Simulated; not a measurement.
# Br4Se4, LDA: a self-consistent calculation at fixed positions

Program: an electronic-structure code (development build), plane waves with its own PAW datasets. The cell is strained, with displaced atoms. It was generated, and needn't be a real material.

## Input

Lengths are in Å, energies in eV and positions fractional. Keys for the starting density, mixing and convergence are left out.

```yaml
crystal:
  lattice:
    - [-14.095136, 0.012759, -0.033996]
    - [0.009472, -3.403606, 2.662326]
    - [0.003356, 3.411532, 2.672395]
  atoms:
    - { symbol: Br, position: [0.843323, 0.942357, 0.024064] }
    - { symbol: Br, position: [0.177416, 0.037587, 0.899882] }
    - { symbol: Br, position: [0.663956, 0.416915, 0.556691] }
    - { symbol: Br, position: [0.333, 0.590135, 0.472694] }
    - { symbol: Se, position: [0.943761, 0.227509, 0.444762] }
    - { symbol: Se, position: [0.055323, 0.490062, 0.128417] }
    - { symbol: Se, position: [0.568807, 0.71765, 0.957903] }
    - { symbol: Se, position: [0.440373, 0.946199, 0.714189] }
kpoints:
  mp_grid: { grid: [2, 4, 4], shift: [0.5, 0.0, 0.5] }
magnetization:
  spin_polarized: false
scf:
  occupations: { method: fermi_dirac }
  lower_state_search: "off"
hamiltonian:
  pseudopotentials: { kind: paw }
  xc: lda
basis:
  ecutwfc: 420
```

## Result

- Free energy: -32307.5497 eV per cell, -4038.4437 eV per atom (its zero depends on the PAW datasets)
- Energy extrapolated to zero smearing: -32307.5438 eV per cell
- Valence electrons: 92
- k-points at the start of the run: 16
- Spin: not polarised

Electrons near each atom are the smooth valence density's integral over a sphere (radii in Å: Br 1.40, Se 1.40). The spheres may overlap, only waves up to 11 Å⁻¹ are summed, and the values aren't ionic charges.

| Atom | Electrons |
|---|---|
| Br 1 | 5.98 |
| Br 2 | 5.89 |
| Br 3 | 6.01 |
| Br 4 | 6.08 |
| Se 5 | 14.75 |
| Se 6 | 14.65 |
| Se 7 | 14.87 |
| Se 8 | 14.98 |

Long-wave Fourier components of the smooth valence density, as its integral over the cell times exp(-iG·r), in electrons:

| h k l | d, Å | Re | Im |
|---|---|---|---|
| 1 0 0 | 14.095 | 0.50 | 0.41 |
| 2 0 0 | 7.048 | 31.0 | -0.42 |
| 3 0 0 | 4.698 | 3.94 | 3.07 |
| 0 0 1 | 4.207 | 5.80 | 4.92 |
| 0 1 0 | 4.195 | -0.53 | 3.98 |
| 1 0 -1 | 4.034 | -5.84 | 26.2 |
| 1 0 1 | 4.028 | -1.17 | -26.8 |
| 1 -1 0 | 4.026 | -13.3 | 25.9 |
| 1 1 0 | 4.015 | -9.23 | -28.0 |
| 2 0 -1 | 3.616 | 7.97 | -21.5 |
| 2 -1 0 | 3.612 | -9.79 | 17.7 |
| 2 0 1 | 3.608 | -0.97 | -22.6 |
| 2 1 0 | 3.597 | 6.46 | 19.3 |
| 4 0 0 | 3.524 | -4.28 | 0.96 |

This state isn't known to be the ground state.
